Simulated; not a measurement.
# C2NH7, a composed functional: a self-consistent calculation at fixed positions

Program: an electronic-structure code (development build), plane waves with its own PAW datasets. The system is an isolated atom, molecule or cluster in a periodic box.

## Input

Lengths are in Å, energies in eV and positions fractional. Keys for the starting density, mixing and convergence are left out.

```yaml
crystal:
  lattice:
    - [15.185478, 0.0, 0.0]
    - [0.0, 14.763735, 0.0]
    - [0.0, 0.0, 13.796096]
  atoms:
    - { symbol: C, position: [0.436898362, 0.471455319, 0.486872927] }
    - { symbol: C, position: [0.507304172, 0.548406419, 0.506022905] }
    - { symbol: "N", position: [0.567187215, 0.511690098, 0.571587809] }
    - { symbol: H, position: [0.474808899, 0.398842386, 0.492315434] }
    - { symbol: H, position: [0.387765429, 0.464275599, 0.553616341] }
    - { symbol: H, position: [0.405585433, 0.465309741, 0.426816627] }
    - { symbol: H, position: [0.523256279, 0.552483501, 0.437032761] }
    - { symbol: H, position: [0.462331281, 0.601157614, 0.532529725] }
    - { symbol: H, position: [0.602325854, 0.460718873, 0.542916393] }
    - { symbol: H, position: [0.612234571, 0.563753761, 0.573183373] }
kpoints:
  mp_grid: { grid: [1, 1, 1], shift: [0.0, 0.0, 0.0] }
magnetization:
  spin_polarized: false
scf:
  occupations: { method: gaussian, width: 0.0452 }
  lower_state_search: "off"
hamiltonian:
  pseudopotentials: { kind: paw }
  xc: { exchange: { rpbe: 0.69, pbe: 0.31 }, correlation: pbe }
basis:
  ecutwfc: 420
```

## Result

- Free energy: -1000.5172 eV per cell, -100.0517 eV per atom (its zero depends on the PAW datasets)
- Energy extrapolated to zero smearing: -1000.5172 eV per cell
- Valence electrons: 20
- k-points at the start of the run: 1
- Spin: not polarised

Electrons near each atom are the smooth valence density's integral over a sphere (radii in Å: C 1.06, N 1.02, H 0.66). The spheres may overlap, only waves up to 11 Å⁻¹ are summed, and the values aren't ionic charges.

| Atom | Electrons |
|---|---|
| C 1 | 4.50 |
| C 2 | 4.93 |
| N 3 | 5.57 |
| H 4 | 0.75 |
| H 5 | 0.78 |
| H 6 | 1.06 |
| H 7 | 1.04 |
| H 8 | 0.87 |
| H 9 | 1.00 |
| H 10 | 0.96 |

Long-wave Fourier components of the smooth valence density, as its integral over the cell times exp(-iG·r), in electrons:

| h k l | d, Å | Re | Im |
|---|---|---|---|
| 1 0 0 | 15.185 | -18.0 | 0.43 |
| 0 1 0 | 14.764 | -18.8 | 0.83 |
| 0 0 1 | 13.796 | -18.6 | 2.41 |
| 1 1 0 | 10.585 | 16.1 | -1.35 |
| 1 -1 0 | 10.585 | 17.7 | 0.40 |
| 1 0 1 | 10.211 | 15.4 | -2.27 |
| 1 0 -1 | 10.211 | 18.2 | 1.85 |
| 0 1 1 | 10.080 | 17.1 | -3.07 |
| 0 1 -1 | 10.080 | 17.8 | 1.57 |
| 1 1 1 | 8.398 | -13.3 | 3.00 |
| 1 1 -1 | 8.398 | -16.6 | -0.88 |
| 1 -1 1 | 8.398 | -15.5 | 1.51 |
| 1 -1 -1 | 8.398 | -17.5 | -2.57 |
| 2 0 0 | 7.593 | 13.0 | -0.76 |

This state isn't known to be the ground state.
